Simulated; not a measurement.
# Re2O4, r2SCAN: a self-consistent calculation at fixed positions

Program: an electronic-structure code (development build), plane waves with its own PAW datasets. The cell is a known structure type with other elements put in, at an estimated volume. It was generated, and needn't be a real material.

## Input

Lengths are in Å, energies in eV and positions fractional. Keys for the starting density, mixing and convergence are left out.

```yaml
crystal:
  lattice:
    - [4.66921666, 0.0, 0.0]
    - [0.0, 4.66921666, 0.0]
    - [0.0, 0.0, 3.0693174]
  atoms:
    - { symbol: Re, position: [0.0, 0.0, 0.0], spin: 3.0 }
    - { symbol: Re, position: [0.5, 0.5, 0.5], spin: 3.0 }
    - { symbol: O, position: [0.304, 0.304, 0.0] }
    - { symbol: O, position: [0.696, 0.696, 0.0] }
    - { symbol: O, position: [0.804, 0.196, 0.5] }
    - { symbol: O, position: [0.196, 0.804, 0.5] }
kpoints:
  mp_grid: { grid: [4, 4, 6], shift: [0.5, 0.5, 0.0] }
magnetization:
  spin_polarized: true
scf:
  occupations: { method: gaussian, width: 0.0505 }
hamiltonian:
  pseudopotentials: { kind: paw }
  xc: r2scan
basis:
  ecutwfc: 500
```

## Result

- Free energy: -24034.2724 eV per cell, -4005.7121 eV per atom (its zero depends on the PAW datasets)
- Energy extrapolated to zero smearing: -24034.2722 eV per cell
- Valence electrons: 54
- k-points at the start of the run: 48 (the crystal's symmetry wasn't imposed)
- Spin: collinear
- Total spin moment of the cell: about 0.0 μB

Electrons near each atom are the smooth valence density's integral over a sphere (radii in Å: Re 1.40, O 0.95). The spheres may overlap, only waves up to 11 Å⁻¹ are summed, and the values aren't ionic charges. The spin moments are the program's own, from other spheres that don't overlap.

| Atom | Electrons | Spin moment, μB |
|---|---|---|
| Re 1 | 14.09 | -1.27 |
| Re 2 | 14.09 | 1.27 |
| O 3 | 5.85 | 0.07 |
| O 4 | 5.85 | 0.07 |
| O 5 | 5.85 | -0.07 |
| O 6 | 5.85 | -0.07 |

Long-wave Fourier components of the smooth valence density, as its integral over the cell times exp(-iG·r), in electrons:

| h k l | d, Å | Re | Im |
|---|---|---|---|
| 1 1 0 | 3.302 | 19.7 | 0.00 |
| 1 -1 0 | 3.302 | 19.7 | 0.00 |
| 0 1 1 | 2.565 | 8.30 | 0.00 |
| 0 1 -1 | 2.565 | 8.30 | 0.00 |
| 1 0 1 | 2.565 | 8.30 | 0.00 |
| 1 0 -1 | 2.565 | 8.30 | 0.00 |
| 0 2 0 | 2.335 | 0.69 | 0.00 |
| 2 0 0 | 2.335 | 0.69 | 0.00 |
| 1 1 1 | 2.248 | -12.5 | 0.00 |
| 1 1 -1 | 2.248 | -12.5 | 0.00 |
| 1 -1 1 | 2.248 | 12.5 | 0.00 |
| 1 -1 -1 | 2.248 | 12.5 | 0.00 |
| 1 2 0 | 2.088 | 7.64 | 0.00 |
| 1 -2 0 | 2.088 | -7.64 | 0.00 |

This state isn't known to be the ground state.
